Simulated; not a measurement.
# Fe2Cl2O2, PBEsol: a self-consistent calculation at fixed positions

Program: an electronic-structure code (development build), plane waves with its own PAW datasets. The cell is a crystal's, with a point defect. It was generated, and needn't be a real material. It carries a charge of -1 e.

## Input

Lengths are in Å, energies in eV and positions fractional. Keys for the starting density, mixing and convergence are left out.

```yaml
crystal:
  lattice:
    - [3.809912, -0.036867, 0.123547]
    - [-0.078158, 8.056723, 0.162841]
    - [0.108721, 0.067594, 3.276058]
  atoms:
    - { symbol: Fe, position: [0.003675, 0.089752, 0.502939] }
    - { symbol: Fe, position: [0.504024, 0.907113, 0.004824] }
    - { symbol: Cl, position: [0.991335, 0.91577, 0.999325] }
    - { symbol: O, position: [0.502954, 0.084709, 0.513833] }
    - { symbol: O, position: [0.989575, 0.299266, 0.002703] }
    - { symbol: Cl, position: [0.490843, 0.689984, 0.507346] }
kpoints:
  mp_grid: { grid: [5, 3, 6], shift: [0.5, 0.5, 0.0] }
magnetization:
  spin_polarized: false
scf:
  occupations: { method: fermi_dirac }
  lower_state_search: "off"
hamiltonian:
  pseudopotentials: { kind: paw }
  xc: pbesol
total_charge: -1
basis:
  ecutwfc: 420
```

## Result

- Free energy: -12128.5529 eV per cell, -2021.4255 eV per atom (its zero depends on the PAW datasets)
- Energy extrapolated to zero smearing: -12128.4116 eV per cell
- Valence electrons: 59
- k-points at the start of the run: 46
- Spin: not polarised

Electrons near each atom are the smooth valence density's integral over a sphere (radii in Å: Fe 1.40, Cl 1.28, O 0.95). The spheres may overlap, only waves up to 11 Å⁻¹ are summed, and the values aren't ionic charges.

| Atom | Electrons |
|---|---|
| Fe 1 | 16.42 |
| Fe 2 | 17.08 |
| Cl 3 | 7.30 |
| O 4 | 5.63 |
| O 5 | 5.33 |
| Cl 6 | 6.27 |

Long-wave Fourier components of the smooth valence density, as the integral over the cell of the density times exp(-iG·r), in electrons:

| h k l | d, Å | Re | Im |
|---|---|---|---|
| 0 1 0 | 8.050 | 31.6 | 0.80 |
| 0 2 0 | 4.025 | 7.77 | -0.22 |
| 1 0 0 | 3.803 | -0.09 | 0.44 |
| 1 -1 0 | 3.467 | -0.56 | 17.5 |
| 1 1 0 | 3.411 | -0.35 | -16.8 |
| 0 0 1 | 3.269 | 0.12 | 0.39 |
| 0 1 1 | 3.074 | -0.55 | 9.12 |
| 0 1 -1 | 2.985 | -1.17 | 8.62 |
| 1 -2 0 | 2.794 | -0.25 | 9.14 |
| 1 2 0 | 2.735 | -1.97 | -9.07 |
| 0 3 0 | 2.683 | 2.67 | 0.04 |
| 0 2 1 | 2.591 | -1.25 | 29.1 |
| 1 0 1 | 2.564 | -7.58 | 1.00 |
| 0 2 -1 | 2.487 | -3.03 | 27.8 |

This state isn't known to be the ground state. Spin polarisation was switched off, and a magnetic state may lie much lower.
